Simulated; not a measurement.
# Rh2BeGe2, a composed functional: a self-consistent calculation at fixed positions

Program: an electronic-structure code (development build), plane waves with its own PAW datasets. The cell is a known structure type with other elements put in, at an estimated volume. It was generated, and needn't be a real material.

## Input

Lengths are in Å, energies in eV and positions fractional. Keys for the starting density, mixing and convergence are left out.

```yaml
crystal:
  lattice:
    - [0.0, 3.79119077, 0.0]
    - [3.79119077, 0.0, 0.0]
    - [1.89559538, 1.89559538, -4.73554115]
  atoms:
    - { symbol: Rh, position: [0.75, 0.25, 0.5] }
    - { symbol: Rh, position: [0.25, 0.75, 0.5] }
    - { symbol: Be, position: [0.0, 0.0, 0.0] }
    - { symbol: Ge, position: [0.375, 0.375, 0.25] }
    - { symbol: Ge, position: [0.625, 0.625, 0.75] }
kpoints:
  mp_grid: { grid: [5, 5, 4], shift: [0.5, 0.5, 0.0] }
magnetization:
  spin_polarized: false
scf:
  occupations: { method: fermi_dirac, width: 0.011 }
  lower_state_search: "off"
hamiltonian:
  pseudopotentials: { kind: paw }
  xc: { exchange: rpbe, correlation: vwn5 }
basis:
  ecutwfc: 420
```

## Result

- Free energy: -21688.1993 eV per cell, -4337.6399 eV per atom (its zero depends on the PAW datasets)
- Energy extrapolated to zero smearing: -21688.1986 eV per cell
- Valence electrons: 64
- k-points at the start of the run: 33
- Spin: not polarised

Electrons near each atom are the smooth valence density's integral over a sphere (radii in Å: Rh 1.40, Be 1.31, Ge 1.40). The spheres may overlap, only waves up to 11 Å⁻¹ are summed, and the values aren't ionic charges.

| Atom | Electrons |
|---|---|
| Rh 1 | 17.12 |
| Rh 2 | 17.12 |
| Be 3 | 1.25 |
| Ge 4 | 14.16 |
| Ge 5 | 14.16 |

Long-wave Fourier components of the smooth valence density, as its integral over the cell times exp(-iG·r), in electrons:

| h k l | d, Å | Re | Im |
|---|---|---|---|
| 0 0 1 | 4.736 | -26.9 | 0.00 |
| 0 1 0 | 3.520 | -14.3 | 0.00 |
| 0 1 1 | 3.520 | -14.3 | 0.00 |
| 1 0 0 | 3.520 | -14.3 | 0.00 |
| 1 0 1 | 3.520 | -14.3 | 0.00 |
| 1 1 1 | 2.681 | -1.13 | 0.00 |
| 1 -1 0 | 2.681 | -1.12 | 0.00 |
| 0 1 2 | 2.426 | 12.1 | 0.00 |
| 0 1 -1 | 2.426 | 12.1 | 0.00 |
| 1 0 2 | 2.426 | 12.1 | 0.00 |
| 1 0 -1 | 2.426 | 12.1 | 0.00 |
| 0 0 2 | 2.368 | 0.32 | 0.00 |
| 1 1 0 | 2.333 | 16.8 | 0.00 |
| 1 1 2 | 2.333 | 16.8 | 0.00 |

This state isn't known to be the ground state.
